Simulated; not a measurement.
# CeP3Zn4, r2SCAN +U: a self-consistent calculation at fixed positions

Program: an electronic-structure code (development build), plane waves with its own PAW datasets. The cell is a known structure type with other elements put in, then strained and with its atoms displaced. It was generated, and needn't be a real material.

## Input

Lengths are in Å, energies in eV and positions fractional. Keys for the starting density, mixing and convergence are left out.

```yaml
crystal:
  lattice:
    - [3.865625, -0.017211, -0.000905]
    - [-0.017211, 3.829954, -0.021778]
    - [-0.002289, -0.055082, 9.834161]
  atoms:
    - { symbol: Ce, position: [0.993407, 0.087985, 0.493397] }
    - { symbol: P, position: [0.502132, 0.474187, 0.27521] }
    - { symbol: P, position: [0.484378, 0.565446, 0.734443] }
    - { symbol: P, position: [0.979587, 0.967971, 0.00045] }
    - { symbol: Zn, position: [0.980999, 0.528485, 0.162016] }
    - { symbol: Zn, position: [0.496671, 0.952929, 0.146161] }
    - { symbol: Zn, position: [0.962851, 0.485353, 0.827234] }
    - { symbol: Zn, position: [0.500297, 0.964624, 0.825276] }
kpoints:
  mp_grid: { grid: [5, 5, 2], shift: [0.0, 0.0, 0.0] }
magnetization:
  spin_polarized: true
scf:
  occupations: { method: fermi_dirac }
hamiltonian:
  pseudopotentials: { kind: paw }
  xc: r2scan
  hubbard:
    projectors: atomic
    sites: [{ species: Ce, l: f, u: 5.82, j: 0.93 }]
basis:
  ecutwfc: 500
```

## Result

- Free energy: -22167.9252 eV per cell, -2770.9906 eV per atom (its zero depends on the PAW datasets)
- Energy extrapolated to zero smearing: -22167.8911 eV per cell
- Valence electrons: 75
- k-points at the start of the run: 26
- Spin: collinear
- Total spin moment of the cell: about 1.9 μB

Electrons near each atom are the smooth valence density's integral over a sphere (radii in Å: Ce 1.40, P 1.39, Zn 1.40). The spheres may overlap, only waves up to 11 Å⁻¹ are summed, and the values aren't ionic charges. The spin moments are the program's own, from other spheres that don't overlap.

| Atom | Electrons | Spin moment, μB |
|---|---|---|
| Ce 1 | 9.22 | 1.38 |
| P 2 | 4.93 | 0.00 |
| P 3 | 5.82 | 0.00 |
| P 4 | 4.86 | 0.00 |
| Zn 5 | 11.82 | 0.00 |
| Zn 6 | 11.79 | 0.01 |
| Zn 7 | 11.87 | 0.00 |
| Zn 8 | 12.19 | 0.00 |

Eigenvalues of the Hubbard occupation matrices (spin up; spin down):

- Ce 1 4f: 0.00 0.00 0.01 0.01 0.01 0.03 1.00; 0.00 0.00 0.00 0.00 0.00 0.01 0.01

Long-wave Fourier components of the smooth valence density, as its integral over the cell times exp(-iG·r), in electrons:

| h k l | d, Å | Re | Im |
|---|---|---|---|
| 0 0 1 | 9.834 | 16.3 | 1.05 |
| 0 0 2 | 4.917 | -14.4 | -1.25 |
| 1 0 0 | 3.865 | 3.20 | 3.54 |
| 0 1 0 | 3.830 | 2.27 | 3.56 |
| 1 0 -1 | 3.598 | -2.66 | 2.56 |
| 1 0 1 | 3.597 | -4.30 | 0.58 |
| 0 1 -1 | 3.582 | -2.33 | 6.09 |
| 0 1 1 | 3.555 | -0.56 | 7.07 |
| 0 0 3 | 3.278 | -35.9 | -7.34 |
| 1 0 -2 | 3.040 | 9.86 | -1.72 |
| 1 0 2 | 3.038 | 7.93 | -0.19 |
| 0 1 -2 | 3.038 | 7.49 | -3.91 |
| 0 1 2 | 3.005 | 13.9 | -5.08 |
| 1 -1 0 | 2.733 | -23.7 | 2.98 |

This state isn't known to be the ground state. An open f shell has many self-consistent states, and a run often ends in a higher one.
